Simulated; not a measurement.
# Ru4Se8, PBEsol: a self-consistent calculation at fixed positions

Program: an electronic-structure code (development build), plane waves with its own PAW datasets. The cell is a slab in vacuum. It was generated, and needn't be a real material.

## Input

Lengths are in Å, energies in eV and positions fractional. Keys for the starting density, mixing and convergence are left out.

```yaml
crystal:
  lattice:
    - [5.851723, 0.0, 0.0]
    - [0.16049, 8.855048, 0.0]
    - [0.0, 0.0, 20.18308644]
  atoms:
    - { symbol: Ru, position: [0.03134, 0.688579, 0.54322267] }
    - { symbol: Ru, position: [0.014696, 0.185119, 0.5263528] }
    - { symbol: Ru, position: [0.491624, 0.925235, 0.42114471] }
    - { symbol: Ru, position: [0.462743, 0.451897, 0.42362312] }
    - { symbol: Se, position: [0.357937, 0.175944, 0.47505578] }
    - { symbol: Se, position: [0.642776, 0.540878, 0.52607096] }
    - { symbol: Se, position: [0.132998, 0.564226, 0.42532082] }
    - { symbol: Se, position: [0.849341, 0.92709, 0.4722578] }
    - { symbol: Se, position: [0.568485, 0.20836, 0.56944315] }
    - { symbol: Se, position: [0.353196, 0.810197, 0.52101555] }
    - { symbol: Se, position: [0.942225, 0.30545, 0.42333399] }
    - { symbol: Se, position: [0.121298, 0.432451, 0.57885529] }
kpoints:
  mp_grid: { grid: [3, 2, 1], shift: [0.0, 0.0, 0.0] }
magnetization:
  spin_polarized: false
scf:
  occupations: { method: gaussian, width: 0.0186 }
  lower_state_search: "off"
hamiltonian:
  pseudopotentials: { kind: paw }
  xc: pbesol
efield:
  axis: 3
  dipole_correction: true
  amplitude: 0.063
basis:
  ecutwfc: 420
```

## Result

- Free energy: -66650.9699 eV per cell, -5554.2475 eV per atom (its zero depends on the PAW datasets)
- Energy extrapolated to zero smearing: -66650.9680 eV per cell
- Valence electrons: 192
- k-points at the start of the run: 4
- Spin: not polarised

Electrons near each atom are the smooth valence density's integral over a sphere (radii in Å: Ru 1.40, Se 1.40). The spheres may overlap, only waves up to 11 Å⁻¹ are summed, and the values aren't ionic charges.

| Atom | Electrons |
|---|---|
| Ru 1 | 15.14 |
| Ru 2 | 15.20 |
| Ru 3 | 15.02 |
| Ru 4 | 15.16 |
| Se 5 | 15.30 |
| Se 6 | 14.83 |
| Se 7 | 15.22 |
| Se 8 | 14.99 |
| Se 9 | 14.95 |
| Se 10 | 15.15 |
| Se 11 | 14.97 |
| Se 12 | 14.92 |

Long-wave Fourier components of the smooth valence density, as its integral over the cell times exp(-iG·r), in electrons:

| h k l | d, Å | Re | Im |
|---|---|---|---|
| 0 0 1 | 20.183 | -178 | -8.77 |
| 0 0 2 | 10.091 | 139 | 13.8 |
| 0 1 0 | 8.855 | -18.4 | -15.7 |
| 0 1 1 | 8.109 | 16.4 | 11.7 |
| 0 1 -1 | 8.109 | 13.3 | 14.7 |
| 0 0 3 | 6.728 | -86.9 | -12.9 |
| 0 1 2 | 6.656 | -7.38 | -3.12 |
| 0 1 -2 | 6.656 | -3.31 | -9.84 |
| 1 0 0 | 5.851 | 2.22 | -16.9 |
| 1 0 1 | 5.619 | -3.39 | 19.8 |
| 1 0 -1 | 5.619 | -1.12 | 10.4 |
| 0 1 3 | 5.357 | -6.13 | -7.97 |
| 0 1 -3 | 5.357 | -7.93 | 3.33 |
| 1 0 2 | 5.062 | 4.30 | -18.3 |

This state isn't known to be the ground state.
